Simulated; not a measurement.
# CSeH4, r2SCAN: a self-consistent calculation at fixed positions

Program: an electronic-structure code (development build), plane waves with its own PAW datasets. The system is an isolated atom, molecule or cluster in a periodic box.

## Input

Lengths are in Å, energies in eV and positions fractional. Keys for the starting density, mixing and convergence are left out.

```yaml
crystal:
  lattice:
    - [13.452034, 0.0, 0.0]
    - [0.0, 13.023883, 0.0]
    - [0.0, 0.0, 13.559239]
  atoms:
    - { symbol: C, position: [0.546458449, 0.488251222, 0.465424679] }
    - { symbol: Se, position: [0.520208485, 0.57748336, 0.582135508] }
    - { symbol: H, position: [0.470187027, 0.454964896, 0.449568009] }
    - { symbol: H, position: [0.572551856, 0.528738077, 0.40583452] }
    - { symbol: H, position: [0.590931205, 0.42251664, 0.490501574] }
    - { symbol: H, position: [0.409068795, 0.567548645, 0.59416548] }
kpoints:
  mp_grid: { grid: [1, 1, 1], shift: [0.0, 0.0, 0.0] }
magnetization:
  spin_polarized: false
scf:
  occupations: { method: fixed }
  lower_state_search: "off"
hamiltonian:
  pseudopotentials: { kind: paw }
  xc: r2scan
basis:
  ecutwfc: 500
```

## Result

- Free energy: -5793.6035 eV per cell, -965.6006 eV per atom (its zero depends on the PAW datasets)
- Valence electrons: 24
- k-points at the start of the run: 1
- Spin: not polarised

Electrons near each atom are the smooth valence density's integral over a sphere (radii in Å: C 1.06, Se 1.40, H 0.66). The spheres may overlap, only waves up to 11 Å⁻¹ are summed, and the values aren't ionic charges.

| Atom | Electrons |
|---|---|
| C 1 | 4.41 |
| Se 2 | 15.22 |
| H 3 | 0.82 |
| H 4 | 0.96 |
| H 5 | 0.86 |
| H 6 | 0.67 |

Long-wave Fourier components of the smooth valence density, as its integral over the cell times exp(-iG·r), in electrons:

| h k l | d, Å | Re | Im |
|---|---|---|---|
| 0 0 1 | 13.559 | -20.9 | 6.60 |
| 1 0 0 | 13.452 | -22.8 | 3.38 |
| 0 1 0 | 13.024 | -21.3 | 6.93 |
| 1 0 1 | 9.550 | 19.5 | -9.44 |
| 1 0 -1 | 9.550 | 20.1 | 3.39 |
| 0 1 1 | 9.393 | 14.8 | -11.3 |
| 0 1 -1 | 9.393 | 22.4 | -0.24 |
| 1 1 0 | 9.357 | 19.6 | -9.77 |
| 1 -1 0 | 9.357 | 20.7 | 3.68 |
| 1 1 1 | 7.701 | -13.3 | 13.4 |
| 1 1 -1 | 7.701 | -21.1 | 3.30 |
| 1 -1 1 | 7.701 | -21.5 | 2.83 |
| 1 -1 -1 | 7.701 | -14.5 | -8.62 |
| 0 0 2 | 6.780 | 13.1 | -10.5 |

This state isn't known to be the ground state.
